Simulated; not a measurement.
# Sb8Ce2Li2, PBE: a self-consistent calculation at fixed positions

Program: an electronic-structure code (development build), plane waves with its own PAW datasets. The cell is a known structure type with other elements put in, at an estimated volume. It was generated, and needn't be a real material.

## Input

Lengths are in Å, energies in eV and positions fractional. Keys for the starting density, mixing and convergence are left out.

```yaml
crystal:
  lattice:
    - [9.8074229, 0.0, 0.0]
    - [-2.45185522, 4.24674021, 0.0]
    - [0.0, 0.0, 7.80586149]
  atoms:
    - { symbol: Sb, position: [0.33335, 0.3333, 0.22249] }
    - { symbol: Sb, position: [0.83335, 0.3333, 0.22249] }
    - { symbol: Sb, position: [0.3333, 0.3333, 0.77751] }
    - { symbol: Sb, position: [0.8333, 0.3333, 0.77751] }
    - { symbol: Sb, position: [0.16665, 0.6667, 0.30839] }
    - { symbol: Sb, position: [0.66665, 0.6667, 0.30839] }
    - { symbol: Sb, position: [0.1667, 0.6667, 0.69161] }
    - { symbol: Sb, position: [0.6667, 0.6667, 0.69161] }
    - { symbol: Ce, position: [0.0, 0.0, 0.0], spin: 1.0 }
    - { symbol: Ce, position: [0.5, 0.0, 0.0], spin: -1.0 }
    - { symbol: Li, position: [0.0, 0.0, 0.5] }
    - { symbol: Li, position: [0.5, 0.0, 0.5] }
kpoints:
  mp_grid: { grid: [2, 4, 3], shift: [0.0, 0.0, 0.0] }
magnetization:
  spin_polarized: true
scf:
  occupations: { method: fermi_dirac }
hamiltonian:
  pseudopotentials: { kind: paw }
  xc: pbe
basis:
  ecutwfc: 420
```

## Result

- Free energy: -65437.7472 eV per cell, -5453.1456 eV per atom (its zero depends on the PAW datasets)
- Energy extrapolated to zero smearing: -65437.4367 eV per cell
- Valence electrons: 150
- k-points at the start of the run: 14
- Spin: collinear
- Total spin moment of the cell: about 0.0 μB

Electrons near each atom are the smooth valence density's integral over a sphere (radii in Å: Sb 1.40, Ce 1.40, Li 1.40). The spheres may overlap, only waves up to 11 Å⁻¹ are summed, and the values aren't ionic charges. The spin moments are the program's own, from other spheres that don't overlap.

| Atom | Electrons | Spin moment, μB |
|---|---|---|
| Sb 1 | 13.18 | 0.00 |
| Sb 2 | 13.18 | 0.00 |
| Sb 3 | 13.18 | 0.00 |
| Sb 4 | 13.18 | 0.00 |
| Sb 5 | 13.11 | 0.00 |
| Sb 6 | 13.11 | 0.00 |
| Sb 7 | 13.11 | 0.00 |
| Sb 8 | 13.11 | 0.00 |
| Ce 9 | 9.32 | 0.81 |
| Ce 10 | 9.32 | -0.81 |
| Li 11 | 2.43 | 0.00 |
| Li 12 | 2.43 | 0.00 |

Long-wave Fourier components of the smooth valence density, as its integral over the cell times exp(-iG·r), in electrons:

| h k l | d, Å | Re | Im |
|---|---|---|---|
| 0 0 1 | 7.806 | 4.85 | 0.00 |
| 0 1 0 | 4.247 | -26.3 | -0.17 |
| 2 0 0 | 4.247 | -26.3 | 0.17 |
| 2 -1 0 | 4.247 | -26.3 | -0.17 |
| 0 0 2 | 3.903 | -54.6 | 0.00 |
| 0 1 1 | 3.730 | 12.2 | -19.0 |
| 0 1 -1 | 3.730 | 12.2 | -19.0 |
| 2 0 1 | 3.730 | 12.2 | 19.0 |
| 2 0 -1 | 3.730 | 12.2 | 19.1 |
| 2 -1 1 | 3.730 | 12.2 | -19.0 |
| 2 -1 -1 | 3.730 | 12.2 | -19.1 |
| 0 1 2 | 2.874 | 40.7 | 5.87 |
| 0 1 -2 | 2.874 | 40.7 | 5.87 |
| 2 0 2 | 2.874 | 40.7 | -5.87 |

This state isn't known to be the ground state. An open f shell has many self-consistent states, and a run often ends in a higher one.
